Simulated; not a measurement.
# NaCa2Rh, r2SCAN: a self-consistent calculation at fixed positions

Program: an electronic-structure code (development build), plane waves with its own PAW datasets. The cell is a known structure type with other elements put in, at an estimated volume. It was generated, and needn't be a real material.

## Input

Lengths are in Å, energies in eV and positions fractional. Keys for the starting density, mixing and convergence are left out.

```yaml
crystal:
  lattice:
    - [3.824702, 0.0, 0.0]
    - [-1.912351, 3.312293, 0.0]
    - [0.0, -2.208191, 6.391788]
  atoms:
    - { symbol: Na, position: [0.0, 0.0, 0.0] }
    - { symbol: Ca, position: [0.234, 0.468, 0.702] }
    - { symbol: Ca, position: [0.766, 0.532, 0.298] }
    - { symbol: Rh, position: [0.5, 0.0, 0.5] }
kpoints:
  mp_grid: { grid: [6, 6, 3], shift: [0.0, 0.0, 0.5] }
magnetization:
  spin_polarized: false
scf:
  occupations: { method: fermi_dirac }
  lower_state_search: "off"
hamiltonian:
  pseudopotentials: { kind: paw }
  xc: r2scan
basis:
  ecutwfc: 500
```

## Result

- Free energy: -11545.5777 eV per cell, -2886.3944 eV per atom (its zero depends on the PAW datasets)
- Energy extrapolated to zero smearing: -11545.5462 eV per cell
- Valence electrons: 46
- k-points at the start of the run: 34
- Spin: not polarised

Electrons near each atom are the smooth valence density's integral over a sphere (radii in Å: Na 1.40, Ca 1.40, Rh 1.40). The spheres may overlap, only waves up to 11 Å⁻¹ are summed, and the values aren't ionic charges.

| Atom | Electrons |
|---|---|
| Na 1 | 8.43 |
| Ca 2 | 8.88 |
| Ca 3 | 8.88 |
| Rh 4 | 16.62 |

Long-wave Fourier components of the smooth valence density, as its integral over the cell times exp(-iG·r), in electrons:

| h k l | d, Å | Re | Im |
|---|---|---|---|
| 0 0 1 | 6.392 | -12.3 | 0.00 |
| 0 1 -1 | 3.264 | -3.63 | 0.00 |
| 1 0 0 | 3.264 | -3.64 | 0.00 |
| 1 -1 0 | 3.264 | -3.64 | 0.00 |
| 0 0 2 | 3.196 | 8.41 | 0.00 |
| 0 1 0 | 3.131 | 6.50 | 0.00 |
| 1 0 -1 | 3.131 | 6.50 | 0.00 |
| 1 -1 1 | 3.131 | 6.50 | 0.00 |
| 0 1 -2 | 2.725 | 25.7 | 0.00 |
| 1 0 1 | 2.725 | 25.7 | 0.00 |
| 1 -1 -1 | 2.725 | 25.7 | 0.00 |
| 0 1 1 | 2.507 | 1.71 | 0.00 |
| 1 0 -2 | 2.507 | 1.71 | 0.00 |
| 1 -1 2 | 2.507 | 1.71 | 0.00 |

This state isn't known to be the ground state.
